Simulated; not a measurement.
# Ru2Bi6, PBE: a self-consistent calculation at fixed positions

Program: an electronic-structure code (development build), plane waves with its own PAW datasets. The cell is a known structure type with other elements put in, then strained and with its atoms displaced. It was generated, and needn't be a real material.

## Input

Lengths are in Å, energies in eV and positions fractional. Keys for the starting density, mixing and convergence are left out.

```yaml
crystal:
  lattice:
    - [-0.072959, -3.663749, 5.463529]
    - [3.124065, -2.220663, -5.573507]
    - [4.169035, 2.250707, 5.497854]
  atoms:
    - { symbol: Ru, position: [0.007996, 0.995792, 0.003449] }
    - { symbol: Ru, position: [0.491091, 0.488064, 0.490592] }
    - { symbol: Bi, position: [0.368881, 0.911985, 0.776636] }
    - { symbol: Bi, position: [0.12339, 0.284708, 0.768624] }
    - { symbol: Bi, position: [0.776034, 0.639276, 0.766153] }
    - { symbol: Bi, position: [0.62987, 0.128688, 0.246061] }
    - { symbol: Bi, position: [0.954231, 0.750793, 0.225043] }
    - { symbol: Bi, position: [0.261758, 0.445894, 0.251655] }
kpoints:
  mp_grid: { grid: [4, 3, 3], shift: [0.5, 0.0, 0.5] }
magnetization:
  spin_polarized: false
scf:
  occupations: { method: fermi_dirac }
  lower_state_search: "off"
hamiltonian:
  pseudopotentials: { kind: paw }
  xc: pbe
basis:
  ecutwfc: 420
```

## Result

- Free energy: -86132.9321 eV per cell, -10766.6165 eV per atom (its zero depends on the PAW datasets)
- Energy extrapolated to zero smearing: -86132.8265 eV per cell
- Valence electrons: 122
- k-points at the start of the run: 18
- Spin: not polarised

Electrons near each atom are the smooth valence density's integral over a sphere (radii in Å: Ru 1.40, Bi 1.40). The spheres may overlap, only waves up to 11 Å⁻¹ are summed, and the values aren't ionic charges.

| Atom | Electrons |
|---|---|
| Ru 1 | 15.68 |
| Ru 2 | 15.26 |
| Bi 3 | 12.93 |
| Bi 4 | 12.83 |
| Bi 5 | 12.88 |
| Bi 6 | 12.85 |
| Bi 7 | 12.80 |
| Bi 8 | 12.83 |

Long-wave Fourier components of the smooth valence density, as its integral over the cell times exp(-iG·r), in electrons:

| h k l | d, Å | Re | Im |
|---|---|---|---|
| 0 0 1 | 6.178 | 7.00 | -1.35 |
| 0 1 0 | 5.559 | -3.06 | 2.46 |
| 1 -1 1 | 5.511 | 1.55 | 2.37 |
| 1 0 0 | 5.440 | 4.79 | -6.63 |
| 0 1 -1 | 4.941 | 31.6 | 0.36 |
| 1 -1 0 | 4.928 | 25.3 | -3.67 |
| 1 0 1 | 4.814 | 32.4 | 0.34 |
| 0 1 1 | 3.624 | 19.7 | 5.66 |
| 1 0 -1 | 3.607 | 19.5 | -0.76 |
| 1 -1 2 | 3.602 | 20.6 | 0.37 |
| 1 -2 1 | 3.382 | -3.83 | -6.47 |
| 1 1 0 | 3.313 | 0.40 | 8.92 |
| 2 -1 1 | 3.288 | -7.43 | 1.60 |
| 1 -1 -1 | 3.134 | -1.34 | -5.69 |

This state isn't known to be the ground state.
